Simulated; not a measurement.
# O4Gd2Na2, PBE +U: a self-consistent calculation at fixed positions

Program: an electronic-structure code (development build), plane waves with its own PAW datasets. The cell is strained, with displaced atoms. It was generated, and needn't be a real material.

## Input

Lengths are in Å, energies in eV and positions fractional. Keys for the starting density, mixing and convergence are left out.

```yaml
crystal:
  lattice:
    - [-0.093576, 4.657143, 0.060283]
    - [4.473823, -0.093576, 0.022437]
    - [2.164803, 2.213755, -5.203845]
  atoms:
    - { symbol: O, position: [0.23355, 0.256038, 0.525423] }
    - { symbol: O, position: [0.994144, 0.477163, 0.048674] }
    - { symbol: O, position: [0.490263, 0.087283, 0.912368] }
    - { symbol: O, position: [0.802212, 0.793264, 0.457465] }
    - { symbol: Gd, position: [0.043599, 0.029778, 0.964738] }
    - { symbol: Gd, position: [0.727282, 0.260293, 0.518838] }
    - { symbol: Na, position: [0.51548, 0.51267, 0.944543] }
    - { symbol: Na, position: [0.244915, 0.749117, 0.520126] }
kpoints:
  mp_grid: { grid: [4, 4, 4], shift: [0.5, 0.0, 0.5] }
magnetization:
  spin_polarized: true
scf:
  occupations: { method: fermi_dirac, width: 0.0172 }
hamiltonian:
  pseudopotentials: { kind: paw }
  xc: pbe
  hubbard:
    projectors: all-electron-ortho-atomic
    sites: [{ species: Gd, l: f, u_eff: 7.26 }]
basis:
  ecutwfc: 420
```

## Result

- Free energy: -23916.3569 eV per cell, -2989.5446 eV per atom (its zero depends on the PAW datasets)
- Energy extrapolated to zero smearing: -23916.3569 eV per cell
- Valence electrons: 78
- k-points at the start of the run: 32
- Spin: collinear
- Total spin moment of the cell: about 0.0 μB

Electrons near each atom are the smooth valence density's integral over a sphere (radii in Å: O 0.95, Gd 1.40, Na 1.40). The spheres may overlap, only waves up to 11 Å⁻¹ are summed, and the values aren't ionic charges. The spin moments are the program's own, from other spheres that don't overlap.

| Atom | Electrons | Spin moment, μB |
|---|---|---|
| O 1 | 5.71 | -0.01 |
| O 2 | 5.69 | 0.02 |
| O 3 | 5.85 | 0.01 |
| O 4 | 5.69 | -0.02 |
| Gd 5 | 16.10 | -6.67 |
| Gd 6 | 16.04 | 6.74 |
| Na 7 | 8.73 | 0.00 |
| Na 8 | 8.62 | 0.00 |

Long-wave Fourier components of the smooth valence density, as its integral over the cell times exp(-iG·r), in electrons:

| h k l | d, Å | Re | Im |
|---|---|---|---|
| 0 0 1 | 5.244 | -1.56 | 9.22 |
| 1 0 0 | 4.295 | 6.00 | 2.34 |
| 1 0 1 | 4.212 | 7.68 | -12.8 |
| 0 1 0 | 4.129 | 4.92 | -11.1 |
| 0 1 1 | 4.097 | 8.28 | 4.58 |
| 1 -1 0 | 3.292 | 1.07 | -5.48 |
| 1 1 1 | 3.159 | -0.60 | -2.08 |
| 1 0 -1 | 2.831 | 1.03 | -0.87 |
| 1 -1 -1 | 2.802 | 14.1 | -2.20 |
| 1 -1 1 | 2.775 | 17.6 | 0.56 |
| 0 1 -1 | 2.768 | -1.34 | -3.08 |
| 1 0 2 | 2.760 | 3.85 | -4.92 |
| 0 1 2 | 2.740 | -0.02 | 0.14 |
| 1 1 0 | 2.737 | 15.1 | -1.00 |

This state isn't known to be the ground state.
